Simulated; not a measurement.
# Au3Cl4, r2SCAN: a self-consistent calculation at fixed positions

Program: an electronic-structure code (development build), plane waves with its own PAW datasets. The cell is a crystal's, with a point defect. It was generated, and needn't be a real material.

## Input

Lengths are in Å, energies in eV and positions fractional. Keys for the starting density, mixing and convergence are left out.

```yaml
crystal:
  lattice:
    - [3.793367, -0.097863, -0.076825]
    - [-0.097863, 3.929553, -0.009922]
    - [-0.242484, -0.031317, 12.22888]
  atoms:
    - { symbol: Au, position: [0.018956, 0.004647, 0.991668] }
    - { symbol: Au, position: [0.496946, 0.501081, 0.003879] }
    - { symbol: Au, position: [0.975675, 0.500777, 0.497782] }
    - { symbol: Cl, position: [0.267688, 0.265419, 0.152804] }
    - { symbol: Cl, position: [0.257223, 0.21134, 0.650102] }
    - { symbol: Cl, position: [0.764175, 0.75311, 0.337207] }
    - { symbol: Cl, position: [0.757235, 0.740709, 0.84078] }
kpoints:
  mp_grid: { grid: [5, 5, 2], shift: [0.5, 0.0, 0.0] }
magnetization:
  spin_polarized: false
scf:
  occupations: { method: fermi_dirac }
  lower_state_search: "off"
hamiltonian:
  pseudopotentials: { kind: paw }
  xc: r2scan
total_charge: 1
basis:
  ecutwfc: 500
```

## Result

- Free energy: -43830.6303 eV per cell, -6261.5186 eV per atom (its zero depends on the PAW datasets)
- Energy extrapolated to zero smearing: -43830.5053 eV per cell
- Valence electrons: 84
- k-points at the start of the run: 26
- Spin: not polarised

Electrons near each atom are the smooth valence density's integral over a sphere (radii in Å: Au 1.40, Cl 1.28). The spheres may overlap, only waves up to 11 Å⁻¹ are summed, and the values aren't ionic charges.

| Atom | Electrons |
|---|---|
| Au 1 | 17.95 |
| Au 2 | 17.94 |
| Au 3 | 17.50 |
| Cl 4 | 6.24 |
| Cl 5 | 6.00 |
| Cl 6 | 6.04 |
| Cl 7 | 6.18 |

Long-wave Fourier components of the smooth valence density, as its integral over the cell times exp(-iG·r), in electrons:

| h k l | d, Å | Re | Im |
|---|---|---|---|
| 0 0 1 | 12.221 | 18.3 | 0.11 |
| 0 0 2 | 6.111 | 40.7 | 0.87 |
| 0 0 3 | 4.074 | 14.3 | 1.14 |
| 0 1 0 | 3.926 | -13.5 | -0.11 |
| 1 0 0 | 3.788 | 13.4 | 0.18 |
| 0 1 -1 | 3.745 | 12.5 | -2.46 |
| 0 1 1 | 3.730 | 12.6 | 1.85 |
| 1 0 -1 | 3.660 | -13.8 | -4.66 |
| 1 0 1 | 3.577 | -13.2 | -2.80 |
| 0 1 -2 | 3.313 | 1.43 | -2.02 |
| 0 1 2 | 3.293 | -26.6 | -0.20 |
| 1 0 -2 | 3.279 | 26.1 | -3.97 |
| 1 0 2 | 3.163 | -1.57 | 2.53 |
| 0 0 4 | 3.055 | 25.2 | 0.75 |

This state isn't known to be the ground state.
